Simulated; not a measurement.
# LuB2Ir3, r2SCAN: a self-consistent calculation at fixed positions

Program: an electronic-structure code (development build), plane waves with its own PAW datasets. The cell is a known structure type with other elements put in, at an estimated volume. It was generated, and needn't be a real material.

## Input

Lengths are in Å, energies in eV and positions fractional. Keys for the starting density, mixing and convergence are left out.

```yaml
crystal:
  lattice:
    - [5.213409, 0.0, 0.0]
    - [-2.606704, 4.514945, 0.0]
    - [0.0, 0.0, 3.190703]
  atoms:
    - { symbol: Lu, position: [0.0, 0.0, 0.0] }
    - { symbol: B, position: [0.3333, 0.6667, 0.0] }
    - { symbol: B, position: [0.6666, 0.3333, 0.0] }
    - { symbol: Ir, position: [0.5, 0.0, 0.5] }
    - { symbol: Ir, position: [0.5, 0.5, 0.5] }
    - { symbol: Ir, position: [0.0, 0.5, 0.5] }
kpoints:
  mp_grid: { grid: [4, 4, 6], shift: [0.0, 0.0, 0.0] }
magnetization:
  spin_polarized: false
scf:
  occupations: { method: fermi_dirac, width: 0.0259 }
  lower_state_search: "off"
hamiltonian:
  pseudopotentials: { kind: paw }
  xc: r2scan
basis:
  ecutwfc: 500
```

## Result

- Free energy: -50907.0171 eV per cell, -8484.5028 eV per atom (its zero depends on the PAW datasets)
- Energy extrapolated to zero smearing: -50907.0138 eV per cell
- Valence electrons: 82
- k-points at the start of the run: 28
- Spin: not polarised

Electrons near each atom are the smooth valence density's integral over a sphere (radii in Å: Lu 1.40, B 1.15, Ir 1.40). The spheres may overlap, only waves up to 11 Å⁻¹ are summed, and the values aren't ionic charges.

| Atom | Electrons |
|---|---|
| Lu 1 | 22.96 |
| B 2 | 3.28 |
| B 3 | 3.28 |
| Ir 4 | 16.62 |
| Ir 5 | 16.62 |
| Ir 6 | 16.62 |

Long-wave Fourier components of the smooth valence density, as the integral over the cell of the density times exp(-iG·r), in electrons:

| h k l | d, Å | Re | Im |
|---|---|---|---|
| 0 1 0 | 4.515 | 5.32 | 0.00 |
| 1 0 0 | 4.515 | 5.32 | 0.00 |
| 1 -1 0 | 4.515 | 5.32 | 0.00 |
| 0 0 1 | 3.191 | -10.9 | 0.00 |
| 1 1 0 | 2.607 | 9.04 | 0.00 |
| 1 -2 0 | 2.607 | 9.04 | 0.00 |
| 2 -1 0 | 2.607 | 9.04 | 0.00 |
| 0 1 1 | 2.606 | 23.1 | 0.00 |
| 0 1 -1 | 2.606 | 23.1 | 0.00 |
| 1 0 1 | 2.606 | 23.1 | 0.00 |
| 1 0 -1 | 2.606 | 23.1 | 0.00 |
| 1 -1 1 | 2.606 | 23.1 | 0.00 |
| 1 -1 -1 | 2.606 | 23.1 | 0.00 |
| 0 2 0 | 2.257 | 34.2 | 0.00 |

This state isn't known to be the ground state.
